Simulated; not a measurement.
# Ag2Zr4, a composed functional: a self-consistent calculation at fixed positions

Program: an electronic-structure code (development build), plane waves with its own PAW datasets. The cell is a known structure type with other elements put in, then strained and with its atoms displaced. It was generated, and needn't be a real material.

## Input

Lengths are in Å, energies in eV and positions fractional. Keys for the starting density, mixing and convergence are left out.

```yaml
crystal:
  lattice:
    - [-3.340829, 3.280992, 2.859265]
    - [3.33547, -3.313435, 2.890168]
    - [3.377163, 3.349769, -2.896282]
  atoms:
    - { symbol: Ag, position: [0.268158, 0.267544, 0.995496] }
    - { symbol: Ag, position: [0.696211, 0.656613, 0.955568] }
    - { symbol: Zr, position: [0.66225, 0.109651, 0.813373] }
    - { symbol: Zr, position: [0.14945, 0.302396, 0.481428] }
    - { symbol: Zr, position: [0.348258, 0.852226, 0.147107] }
    - { symbol: Zr, position: [0.889609, 0.730204, 0.547871] }
kpoints:
  mp_grid: { grid: [4, 4, 4], shift: [0.5, 0.0, 0.0] }
magnetization:
  spin_polarized: false
scf:
  occupations: { method: fermi_dirac, width: 0.0108 }
  lower_state_search: "off"
hamiltonian:
  pseudopotentials: { kind: paw }
  xc: { exchange: r2scan, correlation: pbesol }
basis:
  ecutwfc: 500
```

## Result

- Free energy: -32030.7197 eV per cell, -5338.4533 eV per atom (its zero depends on the PAW datasets)
- Energy extrapolated to zero smearing: -32030.7178 eV per cell
- Valence electrons: 86
- k-points at the start of the run: 32
- Spin: not polarised

Electrons near each atom are the smooth valence density's integral over a sphere (radii in Å: Ag 1.40, Zr 1.40). The spheres may overlap, only waves up to 11 Å⁻¹ are summed, and the values aren't ionic charges.

| Atom | Electrons |
|---|---|
| Ag 1 | 18.56 |
| Ag 2 | 18.51 |
| Zr 3 | 9.96 |
| Zr 4 | 9.93 |
| Zr 5 | 9.92 |
| Zr 6 | 9.99 |

Long-wave Fourier components of the smooth valence density, as its integral over the cell times exp(-iG·r), in electrons:

| h k l | d, Å | Re | Im |
|---|---|---|---|
| 0 0 1 | 4.743 | 22.8 | 7.55 |
| 1 -1 0 | 4.692 | 23.9 | -1.55 |
| 1 0 -1 | 4.370 | -4.41 | -0.77 |
| 0 1 -1 | 4.368 | -4.49 | -0.64 |
| 0 1 0 | 4.363 | -2.56 | -0.70 |
| 1 0 0 | 4.320 | -4.77 | -1.85 |
| 1 -1 -1 | 3.356 | 11.5 | -6.76 |
| 1 -1 1 | 3.315 | 13.7 | 1.51 |
| 1 1 -1 | 2.875 | -0.66 | -6.11 |
| 1 0 -2 | 2.672 | 13.5 | -2.69 |
| 0 1 -2 | 2.661 | -17.8 | 0.90 |
| 0 1 1 | 2.658 | -0.08 | -1.72 |
| 1 -2 0 | 2.650 | -26.7 | 5.09 |
| 2 -1 -1 | 2.643 | -15.0 | 2.28 |

This state isn't known to be the ground state.
